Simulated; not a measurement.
# Bi2S2O2, r2SCAN with spin-orbit coupling: a self-consistent calculation at fixed positions

Program: an electronic-structure code (development build), plane waves with its own PAW datasets. The cell is a known structure type with other elements put in, then strained and with its atoms displaced. It was generated, and needn't be a real material.

## Input

Lengths are in Å, energies in eV and positions fractional. Keys for the starting density, mixing and convergence are left out.

```yaml
crystal:
  lattice:
    - [3.997776, -0.007772, -0.001209]
    - [-0.007772, 4.046939, 0.024939]
    - [-0.002007, 0.041392, 6.680837]
  atoms:
    - { symbol: Bi, position: [0.989426, 0.484251, 0.220956] }
    - { symbol: Bi, position: [0.425558, 0.987352, 0.809596] }
    - { symbol: S, position: [0.064226, 0.493243, 0.642533] }
    - { symbol: S, position: [0.463019, 0.952383, 0.320821] }
    - { symbol: O, position: [0.961148, 0.992316, 0.011032] }
    - { symbol: O, position: [0.457714, 0.452386, 0.018804] }
kpoints:
  mp_grid: { grid: [5, 5, 3], shift: [0.0, 0.0, 0.5] }
magnetization:
  noncollinear: true
  spin_orbit: true
scf:
  occupations: { method: fermi_dirac, width: 0.1486 }
hamiltonian:
  pseudopotentials: { kind: paw_fr }
  xc: r2scan
basis:
  ecutwfc: 500
```

## Result

- Free energy: -27699.1398 eV per cell, -4616.5233 eV per atom (its zero depends on the PAW datasets)
- Energy extrapolated to zero smearing: -27698.9507 eV per cell
- Valence electrons: 54
- k-points at the start of the run: 38
- Spin: spinor wavefunctions, with every site's spin moment under 0.01 μB

Electrons near each atom are the smooth valence density's integral over a sphere (radii in Å: Bi 1.40, S 1.32, O 0.95). The spheres may overlap, only waves up to 11 Å⁻¹ are summed, and the values aren't ionic charges.

| Atom | Electrons |
|---|---|
| Bi 1 | 12.60 |
| Bi 2 | 12.62 |
| S 3 | 5.21 |
| S 4 | 5.16 |
| O 5 | 5.57 |
| O 6 | 5.57 |

Long-wave Fourier components of the smooth valence density, as its integral over the cell times exp(-iG·r), in electrons:

| h k l | d, Å | Re | Im |
|---|---|---|---|
| 0 0 1 | 6.681 | 12.9 | -2.35 |
| 0 1 0 | 4.047 | 0.03 | -0.49 |
| 1 0 0 | 3.998 | 0.87 | -6.28 |
| 0 1 1 | 3.480 | 1.87 | 10.6 |
| 0 1 -1 | 3.442 | 3.28 | -13.3 |
| 1 0 -1 | 3.431 | -6.29 | 10.5 |
| 1 0 1 | 3.430 | 2.82 | -11.1 |
| 0 0 2 | 3.340 | -7.74 | 0.45 |
| 1 -1 0 | 2.849 | -10.1 | -0.67 |
| 1 1 0 | 2.838 | -10.0 | -1.85 |
| 1 -1 -1 | 2.630 | 4.49 | -1.25 |
| 1 1 1 | 2.620 | 6.91 | 2.40 |
| 1 -1 1 | 2.612 | 8.49 | -0.38 |
| 1 1 -1 | 2.605 | 4.88 | 1.29 |

A later search on this cell and these settings reached a lower state, so the state above isn't the ground state.
